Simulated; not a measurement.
# Ho2Si4Pt4, PBE +U: a self-consistent calculation at fixed positions

Program: an electronic-structure code (development build), plane waves with its own PAW datasets. The cell matches entry 1538214 of the Crystallography Open Database, at 1.026 times its volume per atom.

## Input

Lengths are in Å, energies in eV and positions fractional. Keys for the starting density, mixing and convergence are left out.

```yaml
crystal:
  lattice:
    - [-4.18144526, 4.18144526, 9.91220904]
    - [2.09072263, -2.09072263, 4.95610452]
    - [2.09072263, 2.09072263, -4.95610452]
  atoms:
    - { symbol: Ho, position: [0.0, 0.0, 0.0], spin: 4.0 }
    - { symbol: Ho, position: [0.5, 0.0, 0.0], spin: -4.0 }
    - { symbol: Si, position: [0.1875, 0.375, 0.0] }
    - { symbol: Si, position: [0.6875, 0.375, 0.0] }
    - { symbol: Si, position: [0.3125, 0.625, 0.0] }
    - { symbol: Si, position: [0.8125, 0.625, 0.0] }
    - { symbol: Pt, position: [0.375, 0.25, 0.5] }
    - { symbol: Pt, position: [0.875, 0.25, 0.5] }
    - { symbol: Pt, position: [0.125, 0.75, 0.5] }
    - { symbol: Pt, position: [0.625, 0.75, 0.5] }
kpoints:
  mp_grid: { grid: [3, 5, 6], shift: [0.0, 0.0, 0.0] }
magnetization:
  spin_polarized: true
scf:
  occupations: { method: fermi_dirac }
hamiltonian:
  pseudopotentials: { kind: paw }
  xc: pbe
  hubbard:
    projectors: all-electron-ortho-atomic
    sites: [{ species: Ho, l: f, u: 6.92, j: 0.83 }]
basis:
  ecutwfc: 420
```

## Result

- Free energy: -75284.7949 eV per cell, -7528.4795 eV per atom (its zero depends on the PAW datasets)
- Energy extrapolated to zero smearing: -75284.7052 eV per cell
- Valence electrons: 130
- k-points at the start of the run: 46
- Spin: collinear
- Total spin moment of the cell: about 0.0 μB

Electrons near each atom are the smooth valence density's integral over a sphere (radii in Å: Ho 1.40, Si 1.40, Pt 1.40). The spheres may overlap, only waves up to 11 Å⁻¹ are summed, and the values aren't ionic charges. The spin moments are the program's own, from other spheres that don't overlap.

| Atom | Electrons | Spin moment, μB |
|---|---|---|
| Ho 1 | 18.70 | 4.06 |
| Ho 2 | 18.70 | -4.06 |
| Si 3 | 3.84 | 0.00 |
| Si 4 | 3.84 | 0.00 |
| Si 5 | 3.84 | 0.00 |
| Si 6 | 3.84 | 0.00 |
| Pt 7 | 17.27 | 0.00 |
| Pt 8 | 17.27 | 0.00 |
| Pt 9 | 17.27 | 0.00 |
| Pt 10 | 17.27 | 0.00 |

Long-wave Fourier components of the smooth valence density, as its integral over the cell times exp(-iG·r), in electrons:

| h k l | d, Å | Re | Im |
|---|---|---|---|
| 2 1 -1 | 4.956 | -24.6 | 0.00 |
| 0 1 0 | 3.853 | 25.8 | 0.00 |
| 0 1 -1 | 3.853 | 25.8 | 0.00 |
| 2 0 0 | 3.853 | 25.8 | 0.00 |
| 2 0 -1 | 3.853 | 25.8 | 0.00 |
| 0 0 1 | 2.957 | -12.5 | 0.00 |
| 2 -1 0 | 2.957 | -12.5 | 0.00 |
| 2 2 -2 | 2.592 | 25.6 | 0.00 |
| 2 2 -1 | 2.592 | 25.6 | 0.00 |
| 4 1 -2 | 2.592 | 25.6 | 0.00 |
| 4 1 -1 | 2.592 | 25.6 | 0.00 |
| 0 2 -1 | 2.539 | 59.7 | 0.00 |
| 2 1 0 | 2.539 | 59.7 | 0.00 |
| 2 1 -2 | 2.539 | 59.7 | 0.00 |

This state isn't known to be the ground state. An open f shell has many self-consistent states, and a run often ends in a higher one.
